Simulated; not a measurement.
# PSb2Ni2, PBE: a self-consistent calculation at fixed positions

Program: an electronic-structure code (development build), plane waves with its own PAW datasets. The cell is a crystal's, with a point defect. It was generated, and needn't be a real material.

## Input

Lengths are in Å, energies in eV and positions fractional. Keys for the starting density, mixing and convergence are left out.

```yaml
crystal:
  lattice:
    - [0.020512, 4.104381, -0.00078]
    - [4.10113, 0.020512, 0.005825]
    - [2.053821, 2.063385, -4.907622]
  atoms:
    - { symbol: P, position: [0.313453, 0.431369, 0.201064] }
    - { symbol: Sb, position: [0.602374, 0.63913, 0.767251] }
    - { symbol: Sb, position: [0.072021, 0.021007, 0.000124] }
    - { symbol: Ni, position: [0.788393, 0.217095, 0.500121] }
    - { symbol: Ni, position: [0.292, 0.767872, 0.479248] }
kpoints:
  mp_grid: { grid: [5, 5, 4], shift: [0.0, 0.0, 0.0] }
magnetization:
  spin_polarized: false
scf:
  occupations: { method: gaussian, width: 0.0417 }
  lower_state_search: "off"
hamiltonian:
  pseudopotentials: { kind: paw }
  xc: pbe
basis:
  ecutwfc: 420
```

## Result

- Free energy: -25401.2116 eV per cell, -5080.2423 eV per atom (its zero depends on the PAW datasets)
- Energy extrapolated to zero smearing: -25401.2105 eV per cell
- Valence electrons: 71
- k-points at the start of the run: 51
- Spin: not polarised

Electrons near each atom are the smooth valence density's integral over a sphere (radii in Å: P 1.39, Sb 1.40, Ni 1.38). The spheres may overlap, only waves up to 11 Å⁻¹ are summed, and the values aren't ionic charges.

| Atom | Electrons |
|---|---|
| P 1 | 5.18 |
| Sb 2 | 13.79 |
| Sb 3 | 13.07 |
| Ni 4 | 17.95 |
| Ni 5 | 17.72 |

Long-wave Fourier components of the smooth valence density, as its integral over the cell times exp(-iG·r), in electrons:

| h k l | d, Å | Re | Im |
|---|---|---|---|
| 0 0 1 | 4.910 | -17.8 | 6.55 |
| 0 1 0 | 3.788 | 6.01 | 5.78 |
| 1 0 1 | 3.787 | -1.96 | -11.7 |
| 1 0 0 | 3.786 | -0.35 | -0.60 |
| 0 1 1 | 3.780 | -2.95 | -5.53 |
| 1 1 1 | 2.916 | -9.09 | -0.89 |
| 1 -1 0 | 2.887 | -7.63 | 8.31 |
| 0 1 -1 | 2.562 | 7.44 | 3.43 |
| 1 0 2 | 2.560 | 14.6 | -8.43 |
| 1 0 -1 | 2.559 | 13.5 | 1.87 |
| 0 1 2 | 2.555 | 12.4 | -6.67 |
| 1 1 0 | 2.509 | 30.5 | -15.5 |
| 1 1 2 | 2.505 | 32.8 | 0.54 |
| 1 -1 1 | 2.491 | 30.5 | -1.09 |

This state isn't known to be the ground state.
